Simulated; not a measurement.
# Sb2Te3, PBE0: a self-consistent calculation at fixed positions

Program: an electronic-structure code (development build), plane waves with its own PAW datasets. The cell is strained, with displaced atoms. It was generated, and needn't be a real material.

## Input

Lengths are in Å, energies in eV and positions fractional. Keys for the starting density, mixing and convergence are left out.

```yaml
crystal:
  lattice:
    - [2.13598, 3.792149, -0.047779]
    - [-2.16276, 3.807611, 0.10685]
    - [-0.359249, -2.45205, 10.435768]
  atoms:
    - { symbol: Sb, position: [0.368916, 0.417176, 0.227997] }
    - { symbol: Sb, position: [0.549376, 0.582649, 0.821596] }
    - { symbol: Te, position: [0.747987, 0.760322, 0.402152] }
    - { symbol: Te, position: [0.125283, 0.257332, 0.639844] }
    - { symbol: Te, position: [0.980076, 0.046132, 0.998715] }
kpoints:
  mp_grid: { grid: [3, 3, 1], shift: [0, 0, 0] }
magnetization:
  spin_polarized: false
scf:
  occupations: { method: fermi_dirac, width: 0.0375 }
hamiltonian:
  pseudopotentials: { kind: paw }
  xc: pbe0
basis:
  ecutwfc: 420
```

## Result

The hybrid ran on the mesh above. Its free energy and density were then corrected to a 5×5×2 mesh, by adding the change that a PBE run showed between the two meshes.

- Free energy: -33926.1374 eV per cell, -6785.2275 eV per atom (its zero depends on the PAW datasets)
- Valence electrons: 78
- k-points at the start of the run: 5
- Spin: not polarised

Electrons near each atom are the smooth valence density's integral over a sphere (radii in Å: Sb 1.40, Te 1.40). The spheres may overlap, only waves up to 11 Å⁻¹ are summed, and the values aren't ionic charges.

| Atom | Electrons |
|---|---|
| Sb 1 | 12.80 |
| Sb 2 | 12.85 |
| Te 3 | 13.94 |
| Te 4 | 14.00 |
| Te 5 | 14.06 |

Long-wave Fourier components of the smooth valence density, as the integral over the cell of the density times exp(-iG·r), in electrons:

| h k l | d, Å | Re | Im |
|---|---|---|---|
| 0 0 1 | 10.435 | 1.23 | 1.81 |
| 0 0 2 | 5.217 | -4.16 | 5.78 |
| 1 1 -1 | 3.765 | 5.62 | -3.55 |
| 0 1 0 | 3.751 | -6.98 | -3.19 |
| 1 1 0 | 3.705 | 0.88 | -6.19 |
| 1 0 0 | 3.677 | 1.85 | 0.15 |
| 1 0 -1 | 3.670 | -1.16 | -6.50 |
| 0 1 -1 | 3.587 | 0.05 | -3.59 |
| 0 0 3 | 3.478 | 9.17 | 2.08 |
| 0 1 1 | 3.474 | 9.93 | -3.33 |
| 1 1 -2 | 3.398 | 1.26 | -7.32 |
| 1 0 1 | 3.296 | 2.70 | 1.80 |
| 1 0 -2 | 3.281 | 41.0 | 23.0 |
| 1 1 1 | 3.270 | 46.7 | 4.23 |

This state isn't known to be the ground state.
